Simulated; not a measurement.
# HoSe, PBE: a self-consistent calculation at fixed positions

Program: an electronic-structure code (development build), plane waves with its own PAW datasets. The cell is a known structure type with other elements put in, at an estimated volume. It was generated, and needn't be a real material.

## Input

Lengths are in Å, energies in eV and positions fractional. Keys for the starting density, mixing and convergence are left out.

```yaml
crystal:
  lattice:
    - [0.0, 3.01576, 3.01576]
    - [3.01576, 0.0, 3.01576]
    - [3.01576, 3.01576, 0.0]
  atoms:
    - { symbol: Ho, position: [0.0, 0.0, 0.0] }
    - { symbol: Se, position: [0.5, 0.5, 0.5] }
kpoints:
  mp_grid: { grid: [5, 5, 5], shift: [0.0, 0.0, 0.0] }
magnetization:
  spin_polarized: false
scf:
  occupations: { method: fermi_dirac, width: 0.0106 }
  lower_state_search: "off"
hamiltonian:
  pseudopotentials: { kind: paw }
  xc: pbe
basis:
  ecutwfc: 420
```

## Result

- Free energy: -16789.5816 eV per cell, -8394.7908 eV per atom (its zero depends on the PAW datasets)
- Energy extrapolated to zero smearing: -16789.5709 eV per cell
- Valence electrons: 37
- k-points at the start of the run: 10
- Spin: not polarised

Electrons near each atom are the smooth valence density's integral over a sphere (radii in Å: Ho 1.40, Se 1.40). The spheres may overlap, only waves up to 11 Å⁻¹ are summed, and the values aren't ionic charges.

| Atom | Electrons |
|---|---|
| Ho 1 | 18.90 |
| Se 2 | 15.11 |

Long-wave Fourier components of the smooth valence density, as its integral over the cell times exp(-iG·r), in electrons:

| h k l | d, Å | Re | Im |
|---|---|---|---|
| 0 0 1 | 3.482 | 2.95 | 0.00 |
| 0 1 0 | 3.482 | 2.95 | 0.00 |
| 1 0 0 | 3.482 | 2.95 | 0.00 |
| 1 1 1 | 3.482 | 2.95 | 0.00 |
| 0 1 1 | 3.016 | 24.6 | 0.00 |
| 1 0 1 | 3.016 | 24.6 | 0.00 |
| 1 1 0 | 3.016 | 24.6 | 0.00 |
| 0 1 -1 | 2.132 | 18.5 | 0.00 |
| 1 0 -1 | 2.132 | 18.5 | 0.00 |
| 1 1 2 | 2.132 | 18.5 | 0.00 |
| 1 2 1 | 2.132 | 18.5 | 0.00 |
| 1 -1 0 | 2.132 | 18.5 | 0.00 |
| 2 1 1 | 2.132 | 18.5 | 0.00 |
| 0 1 2 | 1.819 | 1.42 | 0.00 |

This state isn't known to be the ground state.
